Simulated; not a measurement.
# TaSb6K2, a composed functional: a self-consistent calculation at fixed positions

Program: an electronic-structure code (development build), plane waves with its own PAW datasets. The cell is a known structure type with other elements put in, at an estimated volume. It was generated, and needn't be a real material.

## Input

Lengths are in Å, energies in eV and positions fractional. Keys for the starting density, mixing and convergence are left out.

```yaml
crystal:
  lattice:
    - [0.0, 5.039571, 5.039571]
    - [5.039571, 0.0, 5.039571]
    - [5.039571, 5.039571, 0.0]
  atoms:
    - { symbol: Ta, position: [0.0, 0.0, 0.0] }
    - { symbol: Sb, position: [0.7601, 0.2399, 0.7601] }
    - { symbol: Sb, position: [0.7601, 0.2399, 0.2399] }
    - { symbol: Sb, position: [0.2399, 0.7601, 0.2399] }
    - { symbol: Sb, position: [0.2399, 0.7601, 0.7601] }
    - { symbol: Sb, position: [0.7601, 0.7601, 0.2399] }
    - { symbol: Sb, position: [0.2399, 0.2399, 0.7601] }
    - { symbol: K, position: [0.75, 0.75, 0.75] }
    - { symbol: K, position: [0.25, 0.25, 0.25] }
kpoints:
  mp_grid: { grid: [2, 2, 2], shift: [0, 0, 0] }
magnetization:
  spin_polarized: false
scf:
  occupations: { method: fermi_dirac }
hamiltonian:
  pseudopotentials: { kind: paw }
  xc: { preset: r2scan0, exx: 0.215 }
basis:
  ecutwfc: 500
```

## Result

The hybrid ran on the mesh above. Its free energy and density were then corrected to a 3×3×3 mesh, by adding the change that an r2SCAN run showed between the two meshes.

- Free energy: -52014.9325 eV per cell, -5779.4369 eV per atom (its zero depends on the PAW datasets)
- Valence electrons: 121
- k-points at the start of the run: 3
- Spin: not polarised

Electrons near each atom are the smooth valence density's integral over a sphere (radii in Å: Ta 1.40, Sb 1.40, K 1.40). The spheres may overlap, only waves up to 11 Å⁻¹ are summed, and the values aren't ionic charges.

| Atom | Electrons |
|---|---|
| Ta 1 | 12.39 |
| Sb 2 | 13.20 |
| Sb 3 | 13.20 |
| Sb 4 | 13.20 |
| Sb 5 | 13.20 |
| Sb 6 | 13.20 |
| Sb 7 | 13.20 |
| K 8 | 7.88 |
| K 9 | 7.88 |

Long-wave Fourier components of the smooth valence density, as its integral over the cell times exp(-iG·r), in electrons:

| h k l | d, Å | Re | Im |
|---|---|---|---|
| 0 0 1 | 5.819 | 15.5 | 0.00 |
| 0 1 0 | 5.819 | 15.5 | 0.00 |
| 1 0 0 | 5.819 | 15.5 | 0.00 |
| 1 1 1 | 5.819 | 15.5 | 0.00 |
| 0 1 1 | 5.040 | 20.6 | 0.00 |
| 1 0 1 | 5.040 | 20.6 | 0.00 |
| 1 1 0 | 5.040 | 20.6 | 0.00 |
| 0 1 -1 | 3.563 | -0.30 | 0.00 |
| 1 0 -1 | 3.563 | -0.30 | 0.00 |
| 1 1 2 | 3.563 | -0.30 | 0.00 |
| 1 2 1 | 3.563 | -0.30 | 0.00 |
| 1 -1 0 | 3.563 | -0.30 | 0.00 |
| 2 1 1 | 3.563 | -0.30 | 0.00 |
| 0 1 2 | 3.039 | 5.64 | 0.00 |

This state isn't known to be the ground state.
